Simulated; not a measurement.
# Mn12Ce, PBE: a self-consistent calculation at fixed positions

Program: an electronic-structure code (development build), plane waves with its own PAW datasets. The cell is a known structure type with other elements put in, then strained and with its atoms displaced. It was generated, and needn't be a real material.

## Input

Lengths are in Å, energies in eV and positions fractional. Keys for the starting density, mixing and convergence are left out.

```yaml
crystal:
  lattice:
    - [0.009878, -0.007799, 4.921245]
    - [4.436339, -4.473426, 2.47672]
    - [4.405428, 4.452392, -2.458729]
  atoms:
    - { symbol: Mn, position: [0.451864, 0.796013, 0.794304] }
    - { symbol: Mn, position: [0.274091, 0.195239, 0.7826] }
    - { symbol: Mn, position: [0.496314, 0.213505, 0.235351] }
    - { symbol: Mn, position: [0.727733, 0.783326, 0.212611] }
    - { symbol: Mn, position: [0.508517, 0.987072, 0.526537] }
    - { symbol: Mn, position: [0.466309, 0.533327, 0.017932] }
    - { symbol: Mn, position: [0.040953, 0.975249, 0.506313] }
    - { symbol: Mn, position: [0.007421, 0.491793, 0.004758] }
    - { symbol: Ce, position: [0.029654, 0.00275, 0.007321] }
    - { symbol: Mn, position: [0.025489, 0.361309, 0.366074] }
    - { symbol: Mn, position: [0.352607, 0.660351, 0.360466] }
    - { symbol: Mn, position: [0.080776, 0.624362, 0.666188] }
    - { symbol: Mn, position: [0.630368, 0.338872, 0.626444] }
kpoints:
  mp_grid: { grid: [4, 3, 3], shift: [0.5, 0.0, 0.0] }
magnetization:
  spin_polarized: false
scf:
  occupations: { method: fermi_dirac }
  lower_state_search: "off"
hamiltonian:
  pseudopotentials: { kind: paw }
  xc: pbe
basis:
  ecutwfc: 420
```

## Result

- Free energy: -53355.9678 eV per cell, -4104.3052 eV per atom (its zero depends on the PAW datasets)
- Energy extrapolated to zero smearing: -53355.5053 eV per cell
- Valence electrons: 192
- k-points at the start of the run: 18
- Spin: not polarised

Electrons near each atom are the smooth valence density's integral over a sphere (radii in Å: Mn 1.40, Ce 1.40). The spheres may overlap, only waves up to 11 Å⁻¹ are summed, and the values aren't ionic charges.

| Atom | Electrons |
|---|---|
| Mn 1 | 14.84 |
| Mn 2 | 14.61 |
| Mn 3 | 14.50 |
| Mn 4 | 14.57 |
| Mn 5 | 14.76 |
| Mn 6 | 14.78 |
| Mn 7 | 14.92 |
| Mn 8 | 14.64 |
| Ce 9 | 9.39 |
| Mn 10 | 14.35 |
| Mn 11 | 14.48 |
| Mn 12 | 14.52 |
| Mn 13 | 14.33 |

Long-wave Fourier components of the smooth valence density, as its integral over the cell times exp(-iG·r), in electrons:

| h k l | d, Å | Re | Im |
|---|---|---|---|
| 0 1 0 | 6.294 | -9.00 | 4.64 |
| 0 0 1 | 6.264 | -13.8 | 0.93 |
| 0 1 -1 | 4.459 | -21.1 | -0.78 |
| 0 1 1 | 4.421 | -19.6 | 9.06 |
| 1 1 -1 | 4.314 | -15.3 | -7.81 |
| 1 1 0 | 4.307 | -8.67 | 0.12 |
| 1 0 0 | 4.303 | -13.6 | -19.9 |
| 1 0 -1 | 4.293 | -16.9 | 1.80 |
| 0 2 0 | 3.147 | -1.56 | 0.04 |
| 0 0 2 | 3.132 | -0.84 | -3.57 |
| 1 2 -1 | 3.106 | -4.42 | 5.90 |
| 1 2 0 | 3.097 | 2.31 | 2.86 |
| 1 1 -2 | 3.093 | -0.32 | -2.66 |
| 1 -1 0 | 3.092 | -7.96 | 4.62 |

This state isn't known to be the ground state.
